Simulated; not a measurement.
# Co5Th, PBEsol: a self-consistent calculation at fixed positions

Program: an electronic-structure code (development build), plane waves with its own PAW datasets. The cell matches entry 1524305 of the Crystallography Open Database, at 0.980 times its volume per atom.

## Input

Lengths are in Å, energies in eV and positions fractional. Keys for the starting density, mixing and convergence are left out.

```yaml
crystal:
  lattice:
    - [2.482427, 4.299689, 0.0]
    - [-2.482427, 4.299689, 0.0]
    - [0.0, 0.0, 3.974168]
  atoms:
    - { symbol: Co, position: [0.5, 0.5, 0.5] }
    - { symbol: Co, position: [0.5, 0.0, 0.5] }
    - { symbol: Co, position: [0.0, 0.5, 0.5] }
    - { symbol: Co, position: [0.3333, 0.3334, 0.0] }
    - { symbol: Co, position: [0.6666, 0.6667, 0.0] }
    - { symbol: Th, position: [0.0, 0.0, 0.0] }
kpoints:
  mp_grid: { grid: [4, 4, 5], shift: [0.0, 0.0, 0.5] }
magnetization:
  spin_polarized: false
scf:
  occupations: { method: gaussian, width: 0.0355 }
  lower_state_search: "off"
hamiltonian:
  pseudopotentials: { kind: paw }
  xc: pbesol
basis:
  ecutwfc: 420
```

## Result

- Free energy: -38521.3730 eV per cell, -6420.2288 eV per atom (its zero depends on the PAW datasets)
- Energy extrapolated to zero smearing: -38521.3694 eV per cell
- Valence electrons: 97
- k-points at the start of the run: 21
- Spin: not polarised

Electrons near each atom are the smooth valence density's integral over a sphere (radii in Å: Co 1.39, Th 1.40). The spheres may overlap, only waves up to 11 Å⁻¹ are summed, and the values aren't ionic charges.

| Atom | Electrons |
|---|---|
| Co 1 | 16.94 |
| Co 2 | 16.93 |
| Co 3 | 16.93 |
| Co 4 | 17.00 |
| Co 5 | 17.00 |
| Th 6 | 8.65 |

Long-wave Fourier components of the smooth valence density, as its integral over the cell times exp(-iG·r), in electrons:

| h k l | d, Å | Re | Im |
|---|---|---|---|
| 0 1 0 | 4.300 | -22.4 | 0.00 |
| 1 0 0 | 4.300 | -22.4 | 0.00 |
| 1 1 0 | 4.300 | -22.4 | 0.00 |
| 0 0 1 | 3.974 | -8.01 | 0.00 |
| 1 0 1 | 2.918 | 3.60 | 0.00 |
| 1 0 -1 | 2.918 | 3.60 | 0.00 |
| 0 1 1 | 2.918 | 3.60 | 0.00 |
| 0 1 -1 | 2.918 | 3.60 | 0.00 |
| 1 1 1 | 2.918 | 3.61 | 0.00 |
| 1 1 -1 | 2.918 | 3.61 | 0.00 |
| 1 -1 0 | 2.482 | 13.5 | 0.01 |
| 2 1 0 | 2.482 | 13.5 | 0.01 |
| 1 2 0 | 2.482 | 13.5 | -0.01 |
| 0 2 0 | 2.150 | 21.6 | 0.01 |

This state isn't known to be the ground state.
